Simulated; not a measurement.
# Os2Ga4, PBE: a self-consistent calculation at fixed positions

Program: an electronic-structure code (development build), plane waves with its own PAW datasets. The cell matches entry 1522721 of the Crystallography Open Database, at 1.039 times its volume per atom.

## Input

Lengths are in Å, energies in eV and positions fractional. Keys for the starting density, mixing and convergence are left out.

```yaml
crystal:
  lattice:
    - [0.0, 4.800594, 0.0]
    - [0.0, -2.400297, 4.429408]
    - [4.173681, 2.400297, 0.0]
  atoms:
    - { symbol: Os, position: [0.0, 0.0, 0.0] }
    - { symbol: Os, position: [0.25, 0.5, 0.5] }
    - { symbol: Ga, position: [0.67, 0.0, 0.66] }
    - { symbol: Ga, position: [0.33, 0.0, 0.34] }
    - { symbol: Ga, position: [0.58, 0.5, 0.84] }
    - { symbol: Ga, position: [0.92, 0.5, 0.16] }
kpoints:
  mp_grid: { grid: [5, 4, 4], shift: [0.0, 0.5, 0.5] }
magnetization:
  spin_polarized: false
scf:
  occupations: { method: fermi_dirac }
  lower_state_search: "off"
hamiltonian:
  pseudopotentials: { kind: paw }
  xc: pbe
basis:
  ecutwfc: 420
```

## Result

- Free energy: -37902.0258 eV per cell, -6317.0043 eV per atom (its zero depends on the PAW datasets)
- Energy extrapolated to zero smearing: -37902.0243 eV per cell
- Valence electrons: 84
- k-points at the start of the run: 40
- Spin: not polarised

Electrons near each atom are the smooth valence density's integral over a sphere (radii in Å: Os 1.40, Ga 1.40). The spheres may overlap, only waves up to 11 Å⁻¹ are summed, and the values aren't ionic charges.

| Atom | Electrons |
|---|---|
| Os 1 | 14.88 |
| Os 2 | 14.88 |
| Ga 3 | 12.38 |
| Ga 4 | 12.38 |
| Ga 5 | 12.38 |
| Ga 6 | 12.38 |

Long-wave Fourier components of the smooth valence density, as its integral over the cell times exp(-iG·r), in electrons:

| h k l | d, Å | Re | Im |
|---|---|---|---|
| 1 0 0 | 3.767 | 1.31 | -1.31 |
| 1 0 1 | 3.767 | 1.31 | 1.31 |
| 1 -1 0 | 3.767 | 1.31 | 1.31 |
| 1 -1 1 | 3.767 | 1.31 | -1.31 |
| 0 1 1 | 3.038 | -1.12 | 0.00 |
| 0 1 -1 | 3.038 | -1.12 | 0.00 |
| 1 1 0 | 2.408 | -0.72 | -0.72 |
| 1 1 1 | 2.408 | -0.72 | 0.72 |
| 1 -2 0 | 2.408 | -0.72 | 0.72 |
| 1 -2 1 | 2.408 | -0.72 | -0.72 |
| 1 0 2 | 2.323 | 22.0 | -22.0 |
| 1 0 -1 | 2.323 | 22.0 | 22.0 |
| 1 -1 2 | 2.323 | 22.0 | 22.0 |
| 1 -1 -1 | 2.323 | 22.0 | -22.0 |

This state isn't known to be the ground state.
